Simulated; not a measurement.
# O8Os4, revPBE: a self-consistent calculation at fixed positions

Program: an electronic-structure code (development build), plane waves with its own PAW datasets. The cell is strained, with displaced atoms. It was generated, and needn't be a real material.

## Input

Lengths are in Å, energies in eV and positions fractional. Keys for the starting density, mixing and convergence are left out.

```yaml
crystal:
  lattice:
    - [4.545921, 0.002719, -0.008411]
    - [0.002719, 4.576374, 0.016153]
    - [-0.011898, 0.022848, 6.531331]
  atoms:
    - { symbol: O, position: [0.320722, 0.337539, 0.01479] }
    - { symbol: O, position: [0.30902, 0.337341, 0.489109] }
    - { symbol: O, position: [0.182673, 0.791577, 0.273121] }
    - { symbol: O, position: [0.217598, 0.816297, 0.741454] }
    - { symbol: O, position: [0.71128, 0.736723, 0.977718] }
    - { symbol: O, position: [0.730398, 0.65148, 0.516198] }
    - { symbol: O, position: [0.786202, 0.214412, 0.24584] }
    - { symbol: O, position: [0.804155, 0.205197, 0.700632] }
    - { symbol: Os, position: [0.968257, 0.986818, 0.034246] }
    - { symbol: Os, position: [0.995959, 0.02793, 0.488274] }
    - { symbol: Os, position: [0.458274, 0.50911, 0.254721] }
    - { symbol: Os, position: [0.473648, 0.500452, 0.731859] }
kpoints:
  mp_grid: { grid: [4, 4, 3], shift: [0.0, 0.5, 0.5] }
magnetization:
  spin_polarized: false
scf:
  occupations: { method: fermi_dirac }
  lower_state_search: "off"
hamiltonian:
  pseudopotentials: { kind: paw }
  xc: revpbe
basis:
  ecutwfc: 420
```

## Result

- Free energy: -50111.1724 eV per cell, -4175.9310 eV per atom (its zero depends on the PAW datasets)
- Energy extrapolated to zero smearing: -50111.0436 eV per cell
- Valence electrons: 112
- k-points at the start of the run: 24
- Spin: not polarised

Electrons near each atom are the smooth valence density's integral over a sphere (radii in Å: O 0.95, Os 1.40). The spheres may overlap, only waves up to 11 Å⁻¹ are summed, and the values aren't ionic charges.

| Atom | Electrons |
|---|---|
| O 1 | 5.74 |
| O 2 | 5.89 |
| O 3 | 5.89 |
| O 4 | 5.71 |
| O 5 | 5.88 |
| O 6 | 5.70 |
| O 7 | 5.79 |
| O 8 | 5.75 |
| Os 9 | 15.54 |
| Os 10 | 15.40 |
| Os 11 | 15.80 |
| Os 12 | 15.42 |

Long-wave Fourier components of the smooth valence density, as its integral over the cell times exp(-iG·r), in electrons:

| h k l | d, Å | Re | Im |
|---|---|---|---|
| 0 0 1 | 6.531 | -5.04 | -3.76 |
| 0 1 0 | 4.576 | -3.06 | -0.14 |
| 1 0 0 | 4.546 | 0.46 | -1.56 |
| 0 1 1 | 3.760 | 2.00 | 1.97 |
| 1 0 -1 | 3.737 | 0.99 | 5.24 |
| 0 1 -1 | 3.736 | 4.42 | 5.86 |
| 1 0 1 | 3.725 | -2.28 | -1.98 |
| 0 0 2 | 3.266 | -0.10 | -6.25 |
| 1 1 0 | 3.227 | 42.5 | 7.13 |
| 1 -1 0 | 3.223 | 39.8 | 6.60 |
| 1 -1 -1 | 2.899 | -0.34 | 2.89 |
| 1 1 1 | 2.896 | -0.54 | 2.15 |
| 1 1 -1 | 2.890 | -8.00 | 8.35 |
| 1 -1 1 | 2.882 | 1.95 | -0.40 |

This state isn't known to be the ground state.
